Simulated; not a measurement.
# Br4Te4Re6, a composed functional: a self-consistent calculation at fixed positions

Program: an electronic-structure code (development build), plane waves with its own PAW datasets. The cell is a known structure type with other elements put in, at an estimated volume. It was generated, and needn't be a real material.

## Input

Lengths are in Å, energies in eV and positions fractional. Keys for the starting density, mixing and convergence are left out.

```yaml
crystal:
  lattice:
    - [-4.44573551, 4.44573551, 4.44573551]
    - [4.44573551, -4.44573551, 4.44573551]
    - [4.44573551, 4.44573551, -4.44573551]
  atoms:
    - { symbol: Br, position: [0.05, 0.05, 0.05] }
    - { symbol: Br, position: [0.5, 0.0, 0.45] }
    - { symbol: Br, position: [0.45, 0.5, 0.0] }
    - { symbol: Br, position: [0.0, 0.45, 0.5] }
    - { symbol: Te, position: [0.56, 0.56, 0.56] }
    - { symbol: Te, position: [0.5, 0.0, 0.94] }
    - { symbol: Te, position: [0.94, 0.5, 0.0] }
    - { symbol: Te, position: [0.0, 0.94, 0.5] }
    - { symbol: Re, position: [0.25, 0.562, 0.312] }
    - { symbol: Re, position: [0.75, 0.938, 0.188] }
    - { symbol: Re, position: [0.312, 0.25, 0.562] }
    - { symbol: Re, position: [0.188, 0.75, 0.938] }
    - { symbol: Re, position: [0.562, 0.312, 0.25] }
    - { symbol: Re, position: [0.938, 0.188, 0.75] }
kpoints:
  mp_grid: { grid: [3, 3, 3], shift: [0.5, 0.5, 0.5] }
magnetization:
  spin_polarized: false
scf:
  occupations: { method: cold, width: 0.1194 }
  lower_state_search: "off"
hamiltonian:
  pseudopotentials: { kind: paw }
  xc: { exchange: { slater: 0.2, rpw86: 0.8 }, correlation: lyp }
basis:
  ecutwfc: 420
```

## Result

- Free energy: -104085.5955 eV per cell, -7434.6854 eV per atom (its zero depends on the PAW datasets)
- Energy extrapolated to zero smearing: -104085.5901 eV per cell
- Valence electrons: 182
- k-points at the start of the run: 4
- Spin: not polarised

Electrons near each atom are the smooth valence density's integral over a sphere (radii in Å: Br 1.40, Te 1.40, Re 1.40). The spheres may overlap, only waves up to 11 Å⁻¹ are summed, and the values aren't ionic charges.

| Atom | Electrons |
|---|---|
| Br 1 | 5.99 |
| Br 2 | 5.99 |
| Br 3 | 5.99 |
| Br 4 | 5.99 |
| Te 5 | 14.46 |
| Te 6 | 14.46 |
| Te 7 | 14.46 |
| Te 8 | 14.46 |
| Re 9 | 13.47 |
| Re 10 | 13.47 |
| Re 11 | 13.47 |
| Re 12 | 13.47 |
| Re 13 | 13.47 |
| Re 14 | 13.47 |

Long-wave Fourier components of the smooth valence density, as its integral over the cell times exp(-iG·r), in electrons:

| h k l | d, Å | Re | Im |
|---|---|---|---|
| 0 0 1 | 6.287 | 0.00 | -7.28 |
| 0 1 0 | 6.287 | 0.00 | -7.28 |
| 0 1 -1 | 6.287 | 0.00 | 7.28 |
| 1 0 0 | 6.287 | 0.00 | -7.28 |
| 1 0 -1 | 6.287 | 0.00 | -7.28 |
| 1 -1 0 | 6.287 | 0.00 | 7.28 |
| 1 1 -1 | 4.446 | -43.9 | 0.00 |
| 1 -1 1 | 4.446 | -43.9 | 0.00 |
| 1 -1 -1 | 4.446 | -43.9 | 0.00 |
| 0 1 1 | 3.630 | 10.1 | 15.9 |
| 0 1 -2 | 3.630 | 10.1 | 15.9 |
| 0 2 -1 | 3.630 | -10.1 | 15.9 |
| 1 0 1 | 3.630 | 10.1 | 15.9 |
| 1 0 -2 | 3.630 | -10.1 | -15.9 |

This state isn't known to be the ground state.
